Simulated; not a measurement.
# O3ClCs, r2SCAN: a self-consistent calculation at fixed positions

Program: an electronic-structure code (development build), plane waves with its own PAW datasets. The cell is a known structure type with other elements put in, then strained and with its atoms displaced. It was generated, and needn't be a real material.

## Input

Lengths are in Å, energies in eV and positions fractional. Keys for the starting density, mixing and convergence are left out.

```yaml
crystal:
  lattice:
    - [4.484681, 0.004554, 0.002385]
    - [0.379811, 4.466039, -0.00571]
    - [0.377993, 0.339313, 4.441862]
  atoms:
    - { symbol: O, position: [0.622423, 0.625959, 0.119454] }
    - { symbol: O, position: [0.138014, 0.648617, 0.629352] }
    - { symbol: O, position: [0.622802, 0.122631, 0.644726] }
    - { symbol: Cl, position: [0.50419, 0.48282, 0.498111] }
    - { symbol: Cs, position: [0.998224, 0.997349, 0.999459] }
kpoints:
  mp_grid: { grid: [4, 4, 4], shift: [0.5, 0.0, 0.5] }
magnetization:
  spin_polarized: false
scf:
  occupations: { method: fermi_dirac, width: 0.0693 }
  lower_state_search: "off"
hamiltonian:
  pseudopotentials: { kind: paw }
  xc: r2scan
basis:
  ecutwfc: 500
```

## Result

- Free energy: -8466.4671 eV per cell, -1693.2934 eV per atom (its zero depends on the PAW datasets)
- Energy extrapolated to zero smearing: -8466.4668 eV per cell
- Valence electrons: 34
- k-points at the start of the run: 32
- Spin: not polarised

Electrons near each atom are the smooth valence density's integral over a sphere (radii in Å: O 0.95, Cl 1.28, Cs 1.40). The spheres may overlap, only waves up to 11 Å⁻¹ are summed, and the values aren't ionic charges.

| Atom | Electrons |
|---|---|
| O 1 | 5.49 |
| O 2 | 5.50 |
| O 3 | 5.53 |
| Cl 4 | 6.53 |
| Cs 5 | 6.78 |

Long-wave Fourier components of the smooth valence density, as its integral over the cell times exp(-iG·r), in electrons:

| h k l | d, Å | Re | Im |
|---|---|---|---|
| 1 0 0 | 4.454 | -3.61 | 3.52 |
| 0 1 0 | 4.453 | -2.52 | 3.94 |
| 0 0 1 | 4.442 | -2.46 | 4.36 |
| 1 1 0 | 3.282 | 8.07 | 4.71 |
| 1 0 1 | 3.277 | 6.86 | 4.46 |
| 0 1 1 | 3.269 | 6.61 | 4.95 |
| 0 1 -1 | 3.034 | 1.68 | -0.63 |
| 1 -1 0 | 3.031 | 1.67 | -0.65 |
| 1 0 -1 | 3.028 | 1.67 | 0.82 |
| 1 1 1 | 2.795 | -9.74 | -7.97 |
| 1 1 -1 | 2.508 | 7.32 | -8.35 |
| 1 -1 1 | 2.507 | 7.51 | -7.90 |
| 1 -1 -1 | 2.501 | 7.01 | 8.98 |
| 2 0 0 | 2.227 | 2.61 | -10.2 |

This state isn't known to be the ground state.
